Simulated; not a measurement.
# HgO2K2, PBE: a self-consistent calculation at fixed positions

Program: an electronic-structure code (development build), plane waves with its own PAW datasets. The cell matches entry 1540108 of the Crystallography Open Database, at 1.044 times its volume per atom.

## Input

Lengths are in Å, energies in eV and positions fractional. Keys for the starting density, mixing and convergence are left out.

```yaml
crystal:
  lattice:
    - [0.0, 3.976364, 0.0]
    - [3.976364, 0.0, 0.0]
    - [1.988182, 1.988182, -7.087464]
  atoms:
    - { symbol: Hg, position: [0.0, 0.0, 0.0] }
    - { symbol: O, position: [0.1399, 0.1399, 0.7202] }
    - { symbol: O, position: [0.8601, 0.8601, 0.2798] }
    - { symbol: K, position: [0.3302, 0.3302, 0.3396] }
    - { symbol: K, position: [0.6698, 0.6698, 0.6604] }
kpoints:
  mp_grid: { grid: [5, 5, 3], shift: [0.5, 0.5, 0.0] }
magnetization:
  spin_polarized: false
scf:
  occupations: { method: fermi_dirac, width: 0.0811 }
  lower_state_search: "off"
hamiltonian:
  pseudopotentials: { kind: paw }
  xc: pbe
basis:
  ecutwfc: 420
```

## Result

- Free energy: -18024.3812 eV per cell, -3604.8762 eV per atom (its zero depends on the PAW datasets)
- Energy extrapolated to zero smearing: -18024.3812 eV per cell
- Valence electrons: 50
- k-points at the start of the run: 24
- Spin: not polarised

Electrons near each atom are the smooth valence density's integral over a sphere (radii in Å: Hg 1.40, O 0.95, K 1.40). The spheres may overlap, only waves up to 11 Å⁻¹ are summed, and the values aren't ionic charges.

| Atom | Electrons |
|---|---|
| Hg 1 | 18.84 |
| O 2 | 5.57 |
| O 3 | 5.57 |
| K 4 | 7.86 |
| K 5 | 7.86 |

Long-wave Fourier components of the smooth valence density, as its integral over the cell times exp(-iG·r), in electrons:

| h k l | d, Å | Re | Im |
|---|---|---|---|
| 0 0 1 | 7.088 | 7.51 | 0.00 |
| 0 1 0 | 3.829 | 15.4 | 0.00 |
| 0 1 1 | 3.829 | 15.4 | 0.00 |
| 1 0 0 | 3.829 | 15.4 | 0.00 |
| 1 0 1 | 3.829 | 15.4 | 0.00 |
| 0 0 2 | 3.544 | -0.48 | 0.00 |
| 0 1 2 | 3.042 | 14.8 | 0.00 |
| 0 1 -1 | 3.042 | 14.8 | 0.00 |
| 1 0 2 | 3.042 | 14.8 | 0.00 |
| 1 0 -1 | 3.042 | 14.8 | 0.00 |
| 1 1 1 | 2.812 | 29.8 | 0.00 |
| 1 -1 0 | 2.812 | 29.8 | 0.00 |
| 1 1 0 | 2.614 | 4.68 | 0.00 |
| 1 1 2 | 2.614 | 4.68 | 0.00 |

This state isn't known to be the ground state.
